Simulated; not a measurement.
# O6Ag3LuBa2, r2SCAN: a self-consistent calculation at fixed positions

Program: an electronic-structure code (development build), plane waves with its own PAW datasets. The cell is disordered. It was generated, and needn't be a real material.

## Input

Lengths are in Å, energies in eV and positions fractional. Keys for the starting density, mixing and convergence are left out.

```yaml
crystal:
  lattice:
    - [6.350668, -0.004306, -0.352702]
    - [0.408935, 5.41429, -0.083768]
    - [0.898179, 0.371872, 6.340959]
  atoms:
    - { symbol: O, position: [0.487634, 0.286899, 0.751644] }
    - { symbol: O, position: [0.122965, 0.560406, 0.533126] }
    - { symbol: Ag, position: [0.131891, 0.761727, 0.840441] }
    - { symbol: Ag, position: [0.766274, 0.160079, 0.317021] }
    - { symbol: Lu, position: [0.597243, 0.822896, 0.738638] }
    - { symbol: Ba, position: [0.314322, 0.098234, 0.156343] }
    - { symbol: Ba, position: [0.894079, 0.288995, 0.830796] }
    - { symbol: Ag, position: [0.460307, 0.553437, 0.382275] }
    - { symbol: O, position: [0.954669, 0.783662, 0.291422] }
    - { symbol: O, position: [0.774305, 0.593877, 0.190999] }
    - { symbol: O, position: [0.282052, 0.88896, 0.53514] }
    - { symbol: O, position: [0.314846, 0.207081, 0.569573] }
kpoints:
  mp_grid: { grid: [3, 4, 3], shift: [0.0, 0.0, 0.5] }
magnetization:
  spin_polarized: false
scf:
  occupations: { method: fermi_dirac }
  lower_state_search: "off"
hamiltonian:
  pseudopotentials: { kind: paw }
  xc: r2scan
total_charge: 2
basis:
  ecutwfc: 500
```

## Result

- Free energy: -52902.1567 eV per cell, -4408.5131 eV per atom (its zero depends on the PAW datasets)
- Energy extrapolated to zero smearing: -52902.0803 eV per cell
- Valence electrons: 136
- k-points at the start of the run: 19
- Spin: not polarised

Electrons near each atom are the smooth valence density's integral over a sphere (radii in Å: O 0.95, Ag 1.40, Lu 1.40, Ba 1.40). The spheres may overlap, only waves up to 11 Å⁻¹ are summed, and the values aren't ionic charges.

| Atom | Electrons |
|---|---|
| O 1 | 5.44 |
| O 2 | 5.36 |
| Ag 3 | 17.98 |
| Ag 4 | 17.89 |
| Lu 5 | 22.51 |
| Ba 6 | 7.31 |
| Ba 7 | 7.33 |
| Ag 8 | 17.98 |
| O 9 | 5.27 |
| O 10 | 5.35 |
| O 11 | 5.47 |
| O 12 | 5.35 |

Long-wave Fourier components of the smooth valence density, as its integral over the cell times exp(-iG·r), in electrons:

| h k l | d, Å | Re | Im |
|---|---|---|---|
| 0 0 1 | 6.385 | -19.8 | 9.48 |
| 1 0 0 | 6.321 | -17.2 | 2.75 |
| 0 1 0 | 5.409 | 3.62 | 20.2 |
| 1 0 1 | 4.687 | 29.3 | -1.48 |
| 1 0 -1 | 4.320 | 3.43 | 7.23 |
| 1 1 0 | 4.263 | 13.1 | 4.90 |
| 0 1 1 | 4.226 | -16.5 | 12.5 |
| 0 1 -1 | 4.035 | 29.6 | -6.06 |
| 1 -1 0 | 3.972 | -8.23 | 5.61 |
| 1 1 1 | 3.706 | -2.30 | -24.2 |
| 1 1 -1 | 3.404 | -10.5 | 17.9 |
| 1 -1 1 | 3.398 | -9.84 | -23.0 |
| 1 -1 -1 | 3.348 | -1.24 | -4.25 |
| 0 0 2 | 3.192 | -34.7 | 24.3 |

This state isn't known to be the ground state.
